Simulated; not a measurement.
# N4Cr4As4O4, PBE +U: a self-consistent calculation at fixed positions

Program: an electronic-structure code (development build), plane waves with its own PAW datasets. The cell is a known structure type with other elements put in, at an estimated volume. It was generated, and needn't be a real material.

## Input

Lengths are in Å, energies in eV and positions fractional. Keys for the starting density, mixing and convergence are left out.

```yaml
crystal:
  lattice:
    - [3.48239967, 0.0, 7.78583838]
    - [0.0, 3.48239967, 0.0]
    - [3.48239967, 0.0, -7.78583838]
  atoms:
    - { symbol: "N", position: [0.1923, 0.25, 0.0577] }
    - { symbol: "N", position: [0.6923, 0.25, 0.5577] }
    - { symbol: "N", position: [0.3077, 0.75, 0.4423] }
    - { symbol: "N", position: [0.8077, 0.75, 0.9423] }
    - { symbol: Cr, position: [0.125, 0.25, 0.625], spin: 3.0 }
    - { symbol: Cr, position: [0.625, 0.25, 0.125], spin: -3.0 }
    - { symbol: Cr, position: [0.375, 0.75, 0.875], spin: 3.0 }
    - { symbol: Cr, position: [0.875, 0.75, 0.375], spin: -3.0 }
    - { symbol: As, position: [0.4594, 0.25, 0.7906] }
    - { symbol: As, position: [0.9594, 0.25, 0.2906] }
    - { symbol: As, position: [0.0406, 0.75, 0.7094] }
    - { symbol: As, position: [0.5406, 0.75, 0.2094] }
    - { symbol: O, position: [0.375, 0.25, 0.375] }
    - { symbol: O, position: [0.875, 0.25, 0.875] }
    - { symbol: O, position: [0.125, 0.75, 0.125] }
    - { symbol: O, position: [0.625, 0.75, 0.625] }
kpoints:
  mp_grid: { grid: [3, 5, 3], shift: [0.5, 0.5, 0.5] }
magnetization:
  spin_polarized: true
scf:
  occupations: { method: fermi_dirac }
hamiltonian:
  pseudopotentials: { kind: paw }
  xc: pbe
  hubbard:
    projectors: atomic
    sites: [{ species: Cr, l: d, u: 7.62, j: 0.83 }]
basis:
  ecutwfc: 420
```

## Result

- Free energy: -36676.3194 eV per cell, -2292.2700 eV per atom (its zero depends on the PAW datasets)
- Energy extrapolated to zero smearing: -36676.1775 eV per cell
- Valence electrons: 160
- k-points at the start of the run: 15
- Spin: collinear
- Total spin moment of the cell: about 0.0 μB

Electrons near each atom are the smooth valence density's integral over a sphere (radii in Å: N 1.02, Cr 1.40, As 1.40, O 0.95). The spheres may overlap, only waves up to 11 Å⁻¹ are summed, and the values aren't ionic charges. The spin moments are the program's own, from other spheres that don't overlap.

| Atom | Electrons | Spin moment, μB |
|---|---|---|
| N 1 | 4.15 | 0.07 |
| N 2 | 4.15 | -0.07 |
| N 3 | 4.15 | 0.07 |
| N 4 | 4.15 | -0.07 |
| Cr 5 | 14.75 | 2.43 |
| Cr 6 | 14.75 | -2.43 |
| Cr 7 | 14.75 | 2.43 |
| Cr 8 | 14.75 | -2.43 |
| As 9 | 14.82 | -0.12 |
| As 10 | 14.82 | 0.12 |
| As 11 | 14.82 | -0.12 |
| As 12 | 14.82 | 0.12 |
| O 13 | 5.24 | -0.06 |
| O 14 | 5.24 | 0.06 |
| O 15 | 5.24 | -0.06 |
| O 16 | 5.24 | 0.06 |

Long-wave Fourier components of the smooth valence density, as its integral over the cell times exp(-iG·r), in electrons:

| h k l | d, Å | Re | Im |
|---|---|---|---|
| 1 0 -1 | 7.786 | -44.3 | 0.00 |
| 2 0 -2 | 3.893 | 37.4 | 0.00 |
| 1 0 1 | 3.482 | -0.05 | 0.00 |
| 2 0 0 | 3.179 | 26.4 | 0.00 |
| 0 0 2 | 3.179 | -26.4 | 0.00 |
| 1 1 -1 | 3.179 | 26.3 | 0.00 |
| 1 -1 -1 | 3.179 | -26.3 | 0.00 |
| 2 1 -2 | 2.595 | -41.8 | 0.00 |
| 2 -1 -2 | 2.595 | 41.8 | 0.00 |
| 3 0 -1 | 2.595 | -41.9 | 0.00 |
| 1 0 -3 | 2.595 | 41.9 | 0.00 |
| 3 0 -3 | 2.595 | 8.08 | 0.00 |
| 1 1 1 | 2.462 | 2.23 | 0.00 |
| 1 -1 1 | 2.462 | -2.23 | 0.00 |

This state isn't known to be the ground state.
